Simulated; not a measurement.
# DySi2Ni2, a composed functional: a self-consistent calculation at fixed positions

Program: an electronic-structure code (development build), plane waves with its own PAW datasets. The cell is a known structure type with other elements put in, at an estimated volume. It was generated, and needn't be a real material.

## Input

Lengths are in Å, energies in eV and positions fractional. Keys for the starting density, mixing and convergence are left out.

```yaml
crystal:
  lattice:
    - [2.00627107, 3.47496066, 0.0]
    - [-2.00627107, 3.47496066, 0.0]
    - [0.0, 0.0, 6.96652516]
  atoms:
    - { symbol: Dy, position: [0.0, 0.0, 0.0], spin: 5.0 }
    - { symbol: Si, position: [0.33333, 0.33334, 0.2617], spin: 0.0 }
    - { symbol: Si, position: [0.66667, 0.66666, 0.7383], spin: 0.0 }
    - { symbol: Ni, position: [0.33333, 0.33334, 0.6298], spin: 2.0 }
    - { symbol: Ni, position: [0.66667, 0.66666, 0.3702], spin: 2.0 }
kpoints:
  mp_grid: { grid: [3, 3, 2], shift: [0, 0, 0] }
magnetization:
  spin_polarized: true
scf:
  occupations: { method: fermi_dirac }
hamiltonian:
  pseudopotentials: { kind: paw }
  xc:
    exchange: pbe
    correlation: pbe
    exx: { coeff: 0.39, omega: 0.317 }
basis:
  ecutwfc: 420
```

## Result

The hybrid ran on the mesh above. Its free energy and density were then corrected to a 5×5×3 mesh, by adding the change that a PBE run showed between the two meshes.

- Free energy: -23555.5686 eV per cell, -4711.1137 eV per atom (its zero depends on the PAW datasets)
- Valence electrons: 64
- Spin: collinear
- Total spin moment of the cell: about 7.8 μB

Electrons near each atom are the smooth valence density's integral over a sphere (radii in Å: Dy 1.40, Si 1.40, Ni 1.38). The spheres may overlap, only waves up to 11 Å⁻¹ are summed, and the values aren't ionic charges. The spin moments are the program's own, from other spheres that don't overlap.

| Atom | Electrons | Spin moment, μB |
|---|---|---|
| Dy 1 | 17.64 | 5.15 |
| Si 2 | 3.41 | -0.06 |
| Si 3 | 3.39 | 0.13 |
| Ni 4 | 17.41 | 1.15 |
| Ni 5 | 17.43 | 1.07 |

Long-wave Fourier components of the smooth valence density, as its integral over the cell times exp(-iG·r), in electrons:

| h k l | d, Å | Re | Im |
|---|---|---|---|
| 0 0 1 | 6.966 | -5.83 | -0.01 |
| 0 0 2 | 3.483 | 8.98 | -0.02 |
| 0 1 0 | 3.475 | -2.31 | 0.02 |
| 1 0 0 | 3.475 | -2.34 | 0.00 |
| 1 1 0 | 3.475 | -2.34 | 0.00 |
| 0 1 1 | 3.110 | 37.7 | 0.00 |
| 0 1 -1 | 3.110 | 6.74 | -0.06 |
| 1 0 1 | 3.110 | 37.6 | 0.01 |
| 1 0 -1 | 3.110 | 6.82 | -0.01 |
| 1 1 1 | 3.110 | 6.82 | 0.01 |
| 1 1 -1 | 3.110 | 37.6 | -0.01 |
| 0 1 2 | 2.460 | -9.18 | 0.12 |
| 0 1 -2 | 2.460 | 32.8 | 0.00 |
| 1 0 2 | 2.460 | -9.07 | -0.08 |

This state isn't known to be the ground state. An open f shell has many self-consistent states, and a run often ends in a higher one.
